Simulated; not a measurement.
# BaRuLu2O5, PBE +U: a self-consistent calculation at fixed positions

Program: an electronic-structure code (development build), plane waves with its own PAW datasets. The cell is a known structure type with other elements put in, at an estimated volume. It was generated, and needn't be a real material.

## Input

Lengths are in Å, energies in eV and positions fractional. Keys for the starting density, mixing and convergence are left out.

```yaml
crystal:
  lattice:
    - [0.0, 5.81961123, 0.0]
    - [3.80082968, 0.0, 0.0]
    - [1.90041534, 2.90980612, -5.71786598]
  atoms:
    - { symbol: Ba, position: [0.0, 0.0, 0.0] }
    - { symbol: Ru, position: [0.5, 0.5, 0.0] }
    - { symbol: Lu, position: [0.7029, 0.2029, 0.5942] }
    - { symbol: Lu, position: [0.2971, 0.7971, 0.4058] }
    - { symbol: O, position: [0.112, 0.352, 0.296] }
    - { symbol: O, position: [0.592, 0.352, 0.296] }
    - { symbol: O, position: [0.888, 0.648, 0.704] }
    - { symbol: O, position: [0.408, 0.648, 0.704] }
    - { symbol: O, position: [0.5, 0.0, 0.0] }
kpoints:
  mp_grid: { grid: [4, 5, 3], shift: [0.0, 0.0, 0.0] }
magnetization:
  spin_polarized: true
  magnetic_field: 4.11
scf:
  occupations: { method: tetrahedron }
hamiltonian:
  pseudopotentials: { kind: paw }
  xc: pbe
  hubbard:
    projectors: all-electron-ortho-atomic
    sites: [{ species: Ru, l: d, u_eff: 0.69 }]
basis:
  ecutwfc: 420
```

## Result

- Free energy: -44139.3436 eV per cell, -4904.3715 eV per atom (its zero depends on the PAW datasets)
- Valence electrons: 106
- k-points at the start of the run: 31
- Spin: collinear, with every site's spin moment under 0.01 μB

Electrons near each atom are the smooth valence density's integral over a sphere (radii in Å: Ba 1.40, Ru 1.40, Lu 1.40, O 0.95). The spheres may overlap, only waves up to 11 Å⁻¹ are summed, and the values aren't ionic charges.

| Atom | Electrons |
|---|---|
| Ba 1 | 7.39 |
| Ru 2 | 15.73 |
| Lu 3 | 22.95 |
| Lu 4 | 22.95 |
| O 5 | 5.65 |
| O 6 | 5.65 |
| O 7 | 5.65 |
| O 8 | 5.65 |
| O 9 | 5.90 |

Eigenvalues of the Hubbard occupation matrices (spin up; spin down):

- Ru 2 4d: 0.30 0.34 0.91 0.94 0.97; 0.30 0.34 0.91 0.94 0.96

Long-wave Fourier components of the smooth valence density, as its integral over the cell times exp(-iG·r), in electrons:

| h k l | d, Å | Re | Im |
|---|---|---|---|
| 0 0 1 | 5.718 | -16.4 | 0.00 |
| 1 0 0 | 5.187 | -25.5 | 0.00 |
| 1 0 1 | 5.187 | -25.5 | 0.00 |
| 0 1 1 | 3.607 | -2.47 | 0.00 |
| 0 1 0 | 3.607 | -2.47 | 0.00 |
| 1 0 -1 | 3.189 | 17.7 | 0.00 |
| 1 0 2 | 3.189 | 17.7 | 0.00 |
| 1 -1 0 | 3.182 | -25.2 | 0.00 |
| 1 1 1 | 3.182 | -25.2 | 0.00 |
| 2 0 1 | 2.910 | 33.2 | 0.00 |
| 0 0 2 | 2.859 | 14.8 | 0.00 |
| 1 1 0 | 2.781 | 34.6 | 0.00 |
| 1 -1 1 | 2.781 | 34.6 | 0.00 |
| 1 -1 -1 | 2.781 | 34.6 | 0.00 |

This state isn't known to be the ground state.
